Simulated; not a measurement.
# Tl2S4In2, RPBE with spin-orbit coupling: a self-consistent calculation at fixed positions

Program: an electronic-structure code (development build), plane waves with its own PAW datasets. The cell is strained, with displaced atoms. It was generated, and needn't be a real material.

## Input

Lengths are in Å, energies in eV and positions fractional. Keys for the starting density, mixing and convergence are left out.

```yaml
crystal:
  lattice:
    - [3.86219, -0.002024, 0.000792]
    - [-1.932848, 3.346322, 0.001745]
    - [0.0031, 0.009673, 15.10269]
  atoms:
    - { symbol: Tl, position: [0.325197, 0.675479, 0.506007] }
    - { symbol: S, position: [0.942412, 0.963404, 0.334162] }
    - { symbol: S, position: [0.96327, 0.96226, 0.668288] }
    - { symbol: S, position: [0.300534, 0.653834, 0.167133] }
    - { symbol: S, position: [0.321188, 0.673369, 0.831563] }
    - { symbol: Tl, position: [0.031145, 0.996284, 0.004132] }
    - { symbol: In, position: [0.70748, 0.352206, 0.255525] }
    - { symbol: In, position: [0.681056, 0.374459, 0.739209] }
kpoints:
  mp_grid: { grid: [5, 5, 2], shift: [0.0, 0.0, 0.5] }
magnetization:
  noncollinear: true
  spin_orbit: true
scf:
  occupations: { method: fermi_dirac, width: 0.0119 }
hamiltonian:
  pseudopotentials: { kind: paw_fr }
  xc: rpbe
basis:
  ecutwfc: 420
```

## Result

- Free energy: -37830.3348 eV per cell, -4728.7919 eV per atom (its zero depends on the PAW datasets)
- Energy extrapolated to zero smearing: -37830.3348 eV per cell
- Valence electrons: 76
- k-points at the start of the run: 25
- Spin: spinor wavefunctions, with every site's spin moment under 0.01 μB

Electrons near each atom are the smooth valence density's integral over a sphere (radii in Å: Tl 1.40, S 1.32, In 1.40). The spheres may overlap, only waves up to 11 Å⁻¹ are summed, and the values aren't ionic charges.

| Atom | Electrons |
|---|---|
| Tl 1 | 11.15 |
| S 2 | 5.45 |
| S 3 | 5.52 |
| S 4 | 5.38 |
| S 5 | 5.33 |
| Tl 6 | 11.14 |
| In 7 | 11.61 |
| In 8 | 11.63 |

Long-wave Fourier components of the smooth valence density, as the integral over the cell of the density times exp(-iG·r), in electrons:

| h k l | d, Å | Re | Im |
|---|---|---|---|
| 0 0 1 | 15.103 | -1.31 | 0.19 |
| 0 0 2 | 7.551 | -11.1 | -2.15 |
| 0 0 3 | 5.034 | 3.09 | 0.19 |
| 0 0 4 | 3.776 | 27.0 | -0.96 |
| 1 -1 0 | 3.346 | -2.37 | -4.10 |
| 0 1 0 | 3.345 | -3.52 | 1.62 |
| 1 0 0 | 3.343 | 2.17 | 2.94 |
| 1 -1 -1 | 3.267 | 5.97 | -6.57 |
| 0 1 1 | 3.267 | 5.68 | -4.94 |
| 1 -1 1 | 3.267 | 8.48 | -2.91 |
| 0 1 -1 | 3.265 | 8.09 | -3.20 |
| 1 0 1 | 3.265 | 7.93 | -1.02 |
| 1 0 -1 | 3.264 | 6.18 | 2.50 |
| 0 1 2 | 3.060 | 12.6 | 15.5 |

This state isn't known to be the ground state.
